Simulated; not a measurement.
# YbTi2Ge2, a composed functional: a self-consistent calculation at fixed positions

Program: an electronic-structure code (development build), plane waves with its own PAW datasets. The cell is a known structure type with other elements put in, at an estimated volume. It was generated, and needn't be a real material.

## Input

Lengths are in Å, energies in eV and positions fractional. Keys for the starting density, mixing and convergence are left out.

```yaml
crystal:
  lattice:
    - [0.0, 4.1503479, 0.0]
    - [4.1503479, 0.0, 0.0]
    - [2.07517395, 2.07517395, -5.04815426]
  atoms:
    - { symbol: Yb, position: [0.0, 0.0, 0.0], spin: 1.0 }
    - { symbol: Ti, position: [0.75, 0.25, 0.5], spin: 1.0 }
    - { symbol: Ti, position: [0.25, 0.75, 0.5], spin: 1.0 }
    - { symbol: Ge, position: [0.375, 0.375, 0.25], spin: 0.0 }
    - { symbol: Ge, position: [0.625, 0.625, 0.75], spin: 0.0 }
kpoints:
  mp_grid: { grid: [3, 3, 2], shift: [0, 0, 0] }
magnetization:
  spin_polarized: true
scf:
  occupations: { method: fermi_dirac }
hamiltonian:
  pseudopotentials: { kind: paw }
  xc: { exchange: pbe, correlation: pbe, exx: { coeff: 0.219 } }
basis:
  ecutwfc: 420
```

## Result

The hybrid ran on the mesh above. Its free energy and density were then corrected to a 5×5×4 mesh, by adding the change that a PBE run showed between the two meshes.

- Free energy: -27383.6448 eV per cell, -5476.7290 eV per atom (its zero depends on the PAW datasets)
- Valence electrons: 76
- k-points at the start of the run: 8
- Spin: collinear, with every site's spin moment under 0.01 μB

Electrons near each atom are the smooth valence density's integral over a sphere (radii in Å: Yb 1.40, Ti 1.40, Ge 1.40). The spheres may overlap, only waves up to 11 Å⁻¹ are summed, and the values aren't ionic charges.

| Atom | Electrons |
|---|---|
| Yb 1 | 22.17 |
| Ti 2 | 11.32 |
| Ti 3 | 11.32 |
| Ge 4 | 13.57 |
| Ge 5 | 13.57 |

Long-wave Fourier components of the smooth valence density, as its integral over the cell times exp(-iG·r), in electrons:

| h k l | d, Å | Re | Im |
|---|---|---|---|
| 0 0 1 | 5.048 | 0.75 | 0.00 |
| 0 1 0 | 3.839 | 3.16 | 0.00 |
| 0 1 1 | 3.839 | 3.16 | 0.00 |
| 1 0 0 | 3.839 | 3.16 | 0.00 |
| 1 0 1 | 3.839 | 3.16 | 0.00 |
| 1 1 1 | 2.935 | 21.4 | 0.00 |
| 1 -1 0 | 2.935 | 21.4 | 0.00 |
| 0 1 2 | 2.614 | 27.8 | 0.00 |
| 0 1 -1 | 2.614 | 27.8 | 0.00 |
| 1 0 2 | 2.614 | 27.8 | 0.00 |
| 1 0 -1 | 2.614 | 27.8 | 0.00 |
| 1 1 0 | 2.537 | 27.2 | 0.00 |
| 1 1 2 | 2.537 | 27.2 | 0.00 |
| 1 -1 1 | 2.537 | 27.2 | 0.00 |

This state isn't known to be the ground state.
